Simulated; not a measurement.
# O2Tb2S, r2SCAN: a self-consistent calculation at fixed positions

Program: an electronic-structure code (development build), plane waves with its own PAW datasets. The cell is a known structure type with other elements put in, at an estimated volume. It was generated, and needn't be a real material.

## Input

Lengths are in Å, energies in eV and positions fractional. Keys for the starting density, mixing and convergence are left out.

```yaml
crystal:
  lattice:
    - [3.789568, 0.0, 0.0]
    - [-1.894784, 3.281864, 0.0]
    - [0.0, 0.0, 6.738676]
  atoms:
    - { symbol: O, position: [0.3333, 0.6667, 0.62] }
    - { symbol: O, position: [0.6667, 0.3333, 0.38] }
    - { symbol: Tb, position: [0.3333, 0.6667, 0.29] }
    - { symbol: Tb, position: [0.6667, 0.3333, 0.71] }
    - { symbol: S, position: [0.0, 0.0, 0.0] }
kpoints:
  mp_grid: { grid: [6, 6, 3], shift: [0.0, 0.0, 0.0] }
magnetization:
  spin_polarized: false
scf:
  occupations: { method: tetrahedron }
hamiltonian:
  pseudopotentials: { kind: paw }
  xc: r2scan
basis:
  ecutwfc: 500
```

## Result

- Free energy: -21956.9054 eV per cell, -4391.3811 eV per atom (its zero depends on the PAW datasets)
- Valence electrons: 56
- k-points at the start of the run: 56 (the crystal's symmetry wasn't imposed)
- Spin: not polarised

Electrons near each atom are the smooth valence density's integral over a sphere (radii in Å: O 0.95, Tb 1.40, S 1.32). The spheres may overlap, only waves up to 11 Å⁻¹ are summed, and the values aren't ionic charges.

| Atom | Electrons |
|---|---|
| O 1 | 5.77 |
| O 2 | 5.77 |
| Tb 3 | 16.87 |
| Tb 4 | 16.87 |
| S 5 | 5.42 |

Long-wave Fourier components of the smooth valence density, as its integral over the cell times exp(-iG·r), in electrons:

| h k l | d, Å | Re | Im |
|---|---|---|---|
| 0 0 1 | 6.739 | -11.5 | 0.00 |
| 0 0 2 | 3.369 | -18.1 | 0.00 |
| 0 1 0 | 3.282 | -14.1 | 0.00 |
| 1 0 0 | 3.282 | -14.1 | 0.00 |
| 1 -1 0 | 3.282 | -14.1 | 0.00 |
| 0 1 1 | 2.950 | 22.6 | 0.00 |
| 0 1 -1 | 2.950 | -4.94 | 0.01 |
| 1 0 1 | 2.950 | -4.94 | 0.01 |
| 1 0 -1 | 2.950 | 22.6 | 0.00 |
| 1 -1 1 | 2.950 | 22.6 | 0.00 |
| 1 -1 -1 | 2.950 | -4.93 | 0.00 |
| 0 1 2 | 2.351 | 8.05 | 0.00 |
| 0 1 -2 | 2.351 | 10.7 | 0.00 |
| 1 0 2 | 2.351 | 10.7 | 0.00 |

This state isn't known to be the ground state.
